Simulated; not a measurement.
# Fe3O8CPb4, LDA: a self-consistent calculation at fixed positions

Program: an electronic-structure code (development build), plane waves with its own PAW datasets. The cell is a known structure type with other elements put in, then strained and with its atoms displaced. It was generated, and needn't be a real material.

## Input

Lengths are in Å, energies in eV and positions fractional. Keys for the starting density, mixing and convergence are left out.

```yaml
crystal:
  lattice:
    - [3.761993, -0.00106, -0.001104]
    - [-0.00106, 3.762696, 0.000974]
    - [-0.004317, 0.00381, 14.710903]
  atoms:
    - { symbol: Fe, position: [0.992396, 0.96266, 0.500253] }
    - { symbol: O, position: [0.021763, 0.499207, 0.502432] }
    - { symbol: O, position: [0.495576, 0.000557, 0.497574] }
    - { symbol: C, position: [0.009121, 0.989222, 0.002192] }
    - { symbol: Pb, position: [0.498251, 0.477541, 0.117357] }
    - { symbol: Pb, position: [0.504769, 0.500641, 0.884017] }
    - { symbol: Pb, position: [0.506707, 0.486578, 0.381714] }
    - { symbol: Pb, position: [0.504251, 0.515532, 0.624579] }
    - { symbol: Fe, position: [0.996344, 0.017769, 0.245981] }
    - { symbol: Fe, position: [0.992949, 0.004264, 0.763417] }
    - { symbol: O, position: [0.011338, 0.0019, 0.372368] }
    - { symbol: O, position: [0.967766, 0.004547, 0.629052] }
    - { symbol: O, position: [0.992185, 0.492983, 0.211664] }
    - { symbol: O, position: [0.492966, 0.993478, 0.207487] }
    - { symbol: O, position: [0.016015, 0.502514, 0.787686] }
    - { symbol: O, position: [0.517644, 0.001813, 0.784798] }
kpoints:
  mp_grid: { grid: [5, 5, 2], shift: [0.0, 0.0, 0.5] }
magnetization:
  spin_polarized: false
scf:
  occupations: { method: fermi_dirac }
  lower_state_search: "off"
hamiltonian:
  pseudopotentials: { kind: paw }
  xc: lda
basis:
  ecutwfc: 420
```

## Result

- Free energy: -64342.7166 eV per cell, -4021.4198 eV per atom (its zero depends on the PAW datasets)
- Energy extrapolated to zero smearing: -64342.4114 eV per cell
- Valence electrons: 156
- k-points at the start of the run: 25
- Spin: not polarised

Electrons near each atom are the smooth valence density's integral over a sphere (radii in Å: Fe 1.40, O 0.95, C 1.06, Pb 1.40). The spheres may overlap, only waves up to 11 Å⁻¹ are summed, and the values aren't ionic charges.

| Atom | Electrons |
|---|---|
| Fe 1 | 17.40 |
| O 2 | 5.71 |
| O 3 | 5.68 |
| C 4 | 3.02 |
| Pb 5 | 12.00 |
| Pb 6 | 11.97 |
| Pb 7 | 11.89 |
| Pb 8 | 11.86 |
| Fe 9 | 16.54 |
| Fe 10 | 16.63 |
| O 11 | 5.64 |
| O 12 | 5.60 |
| O 13 | 5.65 |
| O 14 | 5.64 |
| O 15 | 5.66 |
| O 16 | 5.67 |

Long-wave Fourier components of the smooth valence density, as its integral over the cell times exp(-iG·r), in electrons:

| h k l | d, Å | Re | Im |
|---|---|---|---|
| 0 0 1 | 14.711 | -23.9 | 0.34 |
| 0 0 2 | 7.355 | -16.6 | 0.99 |
| 0 0 3 | 4.904 | -30.4 | -1.00 |
| 0 1 0 | 3.763 | 14.1 | 0.02 |
| 1 0 0 | 3.762 | 14.1 | 1.99 |
| 0 0 4 | 3.678 | 15.6 | -0.66 |
| 0 1 1 | 3.646 | -18.3 | -3.81 |
| 1 0 -1 | 3.645 | -14.1 | -0.47 |
| 0 1 -1 | 3.645 | -12.3 | -3.26 |
| 1 0 1 | 3.644 | -16.9 | -0.80 |
| 0 1 2 | 3.350 | -12.2 | 5.60 |
| 1 0 -2 | 3.350 | -13.1 | -2.74 |
| 0 1 -2 | 3.349 | -12.6 | 3.24 |
| 1 0 2 | 3.349 | -11.6 | 0.30 |

This state isn't known to be the ground state.
